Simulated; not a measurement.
# Ni2, r2SCAN: a self-consistent calculation at fixed positions

Program: an electronic-structure code (development build), plane waves with its own PAW datasets. The cell is a known structure type with other elements put in, at an estimated volume. It was generated, and needn't be a real material.

## Input

Lengths are in Å, energies in eV and positions fractional. Keys for the starting density, mixing and convergence are left out.

```yaml
crystal:
  lattice:
    - [0.0, 0.0, 2.894382]
    - [2.894382, 0.0, 0.0]
    - [0.0, 2.894382, 0.0]
  atoms:
    - { symbol: Ni, position: [0.0, 0.0, 0.0], spin: 2.0 }
    - { symbol: Ni, position: [0.5, 0.5, 0.5], spin: 2.0 }
kpoints:
  mp_grid: { grid: [6, 6, 6], shift: [0.5, 0.5, 0.5] }
magnetization:
  spin_polarized: true
scf:
  occupations: { method: fermi_dirac }
hamiltonian:
  pseudopotentials: { kind: paw }
  xc: r2scan
basis:
  ecutwfc: 500
```

## Result

- Free energy: -11690.1765 eV per cell, -5845.0882 eV per atom (its zero depends on the PAW datasets)
- Energy extrapolated to zero smearing: -11690.1282 eV per cell
- Valence electrons: 36
- k-points at the start of the run: 108 (the crystal's symmetry wasn't imposed)
- Spin: collinear
- Total spin moment of the cell: about 1.4 μB

Electrons near each atom are the smooth valence density's integral over a sphere (radii in Å: Ni 1.38). The spheres may overlap, only waves up to 11 Å⁻¹ are summed, and the values aren't ionic charges. The spin moments are the program's own, from other spheres that don't overlap.

| Atom | Electrons | Spin moment, μB |
|---|---|---|
| Ni 1 | 17.51 | 0.75 |
| Ni 2 | 17.51 | 0.75 |

Long-wave Fourier components of the smooth valence density, as its integral over the cell times exp(-iG·r), in electrons:

| h k l | d, Å | Re | Im |
|---|---|---|---|
| 0 1 1 | 2.047 | 21.3 | 0.00 |
| 0 1 -1 | 2.047 | 21.3 | 0.00 |
| 1 0 1 | 2.047 | 21.3 | 0.00 |
| 1 0 -1 | 2.047 | 21.3 | 0.00 |
| 1 1 0 | 2.047 | 21.3 | 0.00 |
| 1 -1 0 | 2.047 | 21.3 | 0.00 |
| 0 0 2 | 1.447 | 15.0 | 0.00 |
| 0 2 0 | 1.447 | 15.0 | 0.00 |
| 2 0 0 | 1.447 | 15.0 | 0.00 |
| 2 1 1 | 1.182 | 11.0 | 0.00 |
| 2 1 -1 | 1.182 | 11.0 | 0.00 |
| 2 -1 1 | 1.182 | 11.0 | 0.00 |
| 2 -1 -1 | 1.182 | 11.0 | 0.00 |
| 1 1 2 | 1.182 | 11.0 | 0.00 |

This state isn't known to be the ground state.
